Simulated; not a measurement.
# ClO6Yb, r2SCAN +U: a self-consistent calculation at fixed positions

Program: an electronic-structure code (development build), plane waves with its own PAW datasets. The cell is a known structure type with other elements put in, then strained and with its atoms displaced. It was generated, and needn't be a real material.

## Input

Lengths are in Å, energies in eV and positions fractional. Keys for the starting density, mixing and convergence are left out.

```yaml
crystal:
  lattice:
    - [3.42557, -0.001167, -0.012182]
    - [-0.001167, 3.299776, -0.028122]
    - [-0.028897, -0.066709, 8.145815]
  atoms:
    - { symbol: Cl, position: [0.978225, 0.009966, 0.506743] }
    - { symbol: O, position: [0.500264, 0.504051, 0.727891] }
    - { symbol: O, position: [0.516347, 0.50035, 0.27615] }
    - { symbol: O, position: [0.488748, 0.000466, 0.843491] }
    - { symbol: O, position: [0.010435, 0.512574, 0.851512] }
    - { symbol: O, position: [0.460234, 0.989613, 0.153903] }
    - { symbol: O, position: [0.986045, 0.475104, 0.136768] }
    - { symbol: Yb, position: [0.981878, 0.986218, 0.989407] }
kpoints:
  mp_grid: { grid: [5, 6, 3], shift: [0.0, 0.5, 0.0] }
magnetization:
  spin_polarized: false
scf:
  occupations: { method: fermi_dirac }
hamiltonian:
  pseudopotentials: { kind: paw }
  xc: r2scan
  hubbard:
    projectors: all-electron-ortho-atomic
    sites: [{ species: Yb, l: f, u: 5.26, j: 0.88 }]
basis:
  ecutwfc: 500
```

## Result

- Free energy: -18278.0645 eV per cell, -2284.7581 eV per atom (its zero depends on the PAW datasets)
- Energy extrapolated to zero smearing: -18277.9278 eV per cell
- Valence electrons: 67
- k-points at the start of the run: 45
- Spin: not polarised

Electrons near each atom are the smooth valence density's integral over a sphere (radii in Å: Cl 1.28, O 0.95, Yb 1.40). The spheres may overlap, only waves up to 11 Å⁻¹ are summed, and the values aren't ionic charges.

| Atom | Electrons |
|---|---|
| Cl 1 | 5.86 |
| O 2 | 5.13 |
| O 3 | 5.11 |
| O 4 | 5.53 |
| O 5 | 5.60 |
| O 6 | 5.44 |
| O 7 | 5.53 |
| Yb 8 | 23.32 |

Eigenvalues of the Hubbard occupation matrices (for one spin):

- Yb 8 4f: 0.66 0.97 0.97 0.98 0.98 0.99 0.99

Long-wave Fourier components of the smooth valence density, as its integral over the cell times exp(-iG·r), in electrons:

| h k l | d, Å | Re | Im |
|---|---|---|---|
| 0 0 1 | 8.145 | 27.9 | 2.09 |
| 0 0 2 | 4.072 | 8.28 | 2.15 |
| 1 0 0 | 3.425 | 12.8 | 1.64 |
| 0 1 0 | 3.299 | 12.3 | 1.31 |
| 1 0 -1 | 3.166 | 15.1 | -0.64 |
| 1 0 1 | 3.150 | 15.4 | 1.92 |
| 0 1 -1 | 3.076 | 14.6 | 0.49 |
| 0 1 1 | 3.040 | 13.1 | 2.60 |
| 0 0 3 | 2.715 | 0.50 | 2.30 |
| 1 0 -2 | 2.631 | 26.2 | 0.80 |
| 1 0 2 | 2.612 | 25.2 | 3.57 |
| 0 1 -2 | 2.585 | 24.0 | -0.67 |
| 0 1 2 | 2.543 | 22.1 | 2.54 |
| 1 -1 0 | 2.377 | 8.55 | -0.18 |

This state isn't known to be the ground state.
